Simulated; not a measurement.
# Rb2F6V2, PBE: a self-consistent calculation at fixed positions

Program: an electronic-structure code (development build), plane waves with its own PAW datasets. The cell is strained, with displaced atoms. It was generated, and needn't be a real material.

## Input

Lengths are in Å, energies in eV and positions fractional. Keys for the starting density, mixing and convergence are left out.

```yaml
crystal:
  lattice:
    - [8.158943, -0.029908, 0.08348]
    - [-0.014954, 3.990435, 0.035824]
    - [0.04174, 0.035824, 4.201895]
  atoms:
    - { symbol: Rb, position: [0.004502, 0.977674, 0.019193] }
    - { symbol: Rb, position: [0.50336, 0.982276, 0.998278] }
    - { symbol: F, position: [0.253005, 0.508241, 0.98185] }
    - { symbol: F, position: [0.760051, 0.506074, 0.032822] }
    - { symbol: F, position: [0.990476, 0.488233, 0.476052] }
    - { symbol: F, position: [0.516221, 0.508653, 0.5416] }
    - { symbol: F, position: [0.258408, 0.006295, 0.494749] }
    - { symbol: F, position: [0.763043, 0.022952, 0.4995] }
    - { symbol: V, position: [0.259019, 0.50545, 0.50254] }
    - { symbol: V, position: [0.725618, 0.505295, 0.476817] }
kpoints:
  mp_grid: { grid: [3, 5, 4], shift: [0.5, 0.0, 0.0] }
magnetization:
  spin_polarized: false
scf:
  occupations: { method: fermi_dirac }
  lower_state_search: "off"
hamiltonian:
  pseudopotentials: { kind: paw }
  xc: pbe
basis:
  ecutwfc: 420
```

## Result

- Free energy: -17214.7858 eV per cell, -1721.4786 eV per atom (its zero depends on the PAW datasets)
- Energy extrapolated to zero smearing: -17214.5709 eV per cell
- Valence electrons: 86
- k-points at the start of the run: 31
- Spin: not polarised

Electrons near each atom are the smooth valence density's integral over a sphere (radii in Å: Rb 1.40, F 0.96, V 1.40). The spheres may overlap, only waves up to 11 Å⁻¹ are summed, and the values aren't ionic charges.

| Atom | Electrons |
|---|---|
| Rb 1 | 7.51 |
| Rb 2 | 7.52 |
| F 3 | 6.73 |
| F 4 | 6.75 |
| F 5 | 6.71 |
| F 6 | 6.83 |
| F 7 | 6.75 |
| F 8 | 6.75 |
| V 9 | 12.43 |
| V 10 | 13.24 |

Long-wave Fourier components of the smooth valence density, as its integral over the cell times exp(-iG·r), in electrons:

| h k l | d, Å | Re | Im |
|---|---|---|---|
| 1 0 0 | 8.158 | -1.89 | 0.88 |
| 0 0 1 | 4.201 | -20.7 | -2.08 |
| 2 0 0 | 4.079 | -20.3 | -0.24 |
| 0 1 0 | 3.990 | -20.9 | 1.38 |
| 1 0 1 | 3.766 | 5.00 | -3.87 |
| 1 0 -1 | 3.704 | -1.31 | 2.11 |
| 1 -1 0 | 3.595 | 1.08 | -0.18 |
| 1 1 0 | 3.573 | 2.51 | -1.64 |
| 2 0 1 | 2.956 | 13.9 | 2.78 |
| 0 1 1 | 2.919 | 13.4 | 2.41 |
| 2 0 -1 | 2.897 | 13.4 | -0.84 |
| 0 1 -1 | 2.868 | 13.2 | 1.64 |
| 2 -1 0 | 2.863 | 12.8 | 1.31 |
| 2 1 0 | 2.841 | 13.3 | 2.94 |

This state isn't known to be the ground state.
